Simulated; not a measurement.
# Mg2N3B, PBE: a self-consistent calculation at fixed positions

Program: an electronic-structure code (development build), plane waves with its own PAW datasets. The cell is a crystal's, with a point defect. It was generated, and needn't be a real material.

## Input

Lengths are in Å, energies in eV and positions fractional. Keys for the starting density, mixing and convergence are left out.

```yaml
crystal:
  lattice:
    - [3.137425, -0.006748, -0.008022]
    - [-0.006836, 3.164021, -0.00286]
    - [-0.019971, -0.007028, 7.747829]
  atoms:
    - { symbol: Mg, position: [0.966273, 0.01226, 0.013262] }
    - { symbol: Mg, position: [0.488412, 0.5191, 0.738384] }
    - { symbol: "N", position: [0.50307, 0.444523, 0.000472] }
    - { symbol: "N", position: [0.971376, 0.062272, 0.337899] }
    - { symbol: "N", position: [0.001512, 0.02957, 0.658937] }
    - { symbol: B, position: [0.985906, 0.980025, 0.502017] }
kpoints:
  mp_grid: { grid: [6, 6, 3], shift: [0.5, 0.0, 0.5] }
magnetization:
  spin_polarized: false
scf:
  occupations: { method: fermi_dirac, width: 0.0304 }
  lower_state_search: "off"
hamiltonian:
  pseudopotentials: { kind: paw }
  xc: pbe
total_charge: -1
basis:
  ecutwfc: 420
```

## Result

- Free energy: -5149.7896 eV per cell, -858.2983 eV per atom (its zero depends on the PAW datasets)
- Energy extrapolated to zero smearing: -5149.7838 eV per cell
- Valence electrons: 39
- k-points at the start of the run: 54
- Spin: not polarised

Electrons near each atom are the smooth valence density's integral over a sphere (radii in Å: Mg 1.40, N 1.02, B 1.15). The spheres may overlap, only waves up to 11 Å⁻¹ are summed, and the values aren't ionic charges.

| Atom | Electrons |
|---|---|
| Mg 1 | 9.37 |
| Mg 2 | 9.41 |
| N 3 | 4.83 |
| N 4 | 4.95 |
| N 5 | 5.35 |
| B 6 | 5.09 |

Long-wave Fourier components of the smooth valence density, as its integral over the cell times exp(-iG·r), in electrons:

| h k l | d, Å | Re | Im |
|---|---|---|---|
| 0 0 1 | 7.748 | 5.75 | 8.32 |
| 0 0 2 | 3.874 | 2.30 | -2.44 |
| 0 1 0 | 3.164 | 4.88 | -2.91 |
| 1 0 0 | 3.137 | 4.76 | 1.81 |
| 0 1 -1 | 2.931 | 0.79 | 6.32 |
| 0 1 1 | 2.927 | -2.06 | -8.18 |
| 1 0 -1 | 2.913 | -2.25 | 8.56 |
| 1 0 1 | 2.903 | 0.11 | -6.20 |
| 0 0 3 | 2.583 | 15.9 | -7.88 |
| 0 1 -2 | 2.453 | 8.19 | -0.94 |
| 0 1 2 | 2.448 | 9.13 | -2.01 |
| 1 0 -2 | 2.444 | 8.62 | 2.15 |
| 1 0 2 | 2.432 | 7.99 | 1.35 |
| 1 -1 0 | 2.233 | 19.5 | 3.79 |

This state isn't known to be the ground state.
